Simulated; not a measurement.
# Se2TaPb, PBE: a self-consistent calculation at fixed positions

Program: an electronic-structure code (development build), plane waves with its own PAW datasets. The cell is a crystal's, with a point defect. It was generated, and needn't be a real material.

## Input

Lengths are in Å, energies in eV and positions fractional. Keys for the starting density, mixing and convergence are left out.

```yaml
crystal:
  lattice:
    - [3.484256, -0.00364, 0.009517]
    - [-1.74528, 3.025129, 0.004314]
    - [0.025869, 0.028476, 9.482065]
  atoms:
    - { symbol: Se, position: [0.379844, 0.696874, 0.499582] }
    - { symbol: Ta, position: [0.083226, 0.042645, 0.310664] }
    - { symbol: Se, position: [0.0037, 0.97101, 0.692633] }
    - { symbol: Pb, position: [0.001578, 0.986014, 0.996293] }
kpoints:
  mp_grid: { grid: [6, 6, 2], shift: [0.5, 0.0, 0.5] }
magnetization:
  spin_polarized: false
scf:
  occupations: { method: gaussian, width: 0.0167 }
  lower_state_search: "off"
hamiltonian:
  pseudopotentials: { kind: paw }
  xc: pbe
basis:
  ecutwfc: 420
```

## Result

- Free energy: -32774.8733 eV per cell, -8193.7183 eV per atom (its zero depends on the PAW datasets)
- Energy extrapolated to zero smearing: -32774.8727 eV per cell
- Valence electrons: 59
- k-points at the start of the run: 36
- Spin: not polarised

Electrons near each atom are the smooth valence density's integral over a sphere (radii in Å: Se 1.40, Ta 1.40, Pb 1.40). The spheres may overlap, only waves up to 11 Å⁻¹ are summed, and the values aren't ionic charges.

| Atom | Electrons |
|---|---|
| Se 1 | 15.12 |
| Ta 2 | 10.90 |
| Se 3 | 14.83 |
| Pb 4 | 11.96 |

Long-wave Fourier components of the smooth valence density, as the integral over the cell of the density times exp(-iG·r), in electrons:

| h k l | d, Å | Re | Im |
|---|---|---|---|
| 0 0 1 | 9.482 | -12.2 | 3.45 |
| 0 0 2 | 4.741 | 6.81 | -1.70 |
| 0 0 3 | 3.161 | 12.7 | -2.25 |
| 0 1 0 | 3.023 | 20.9 | 11.2 |
| 1 -1 0 | 3.022 | 20.0 | 5.32 |
| 1 0 0 | 3.016 | 16.1 | -11.0 |
| 0 1 1 | 2.885 | 1.46 | -5.04 |
| 1 0 1 | 2.881 | 6.49 | 13.5 |
| 1 -1 1 | 2.880 | 6.19 | -4.65 |
| 1 -1 -1 | 2.877 | 4.95 | -13.3 |
| 0 1 -1 | 2.875 | 7.97 | -13.7 |
| 1 0 -1 | 2.868 | 11.7 | 3.26 |
| 0 1 2 | 2.556 | -5.72 | 6.87 |
| 1 0 2 | 2.554 | -9.67 | -7.67 |

This state isn't known to be the ground state.
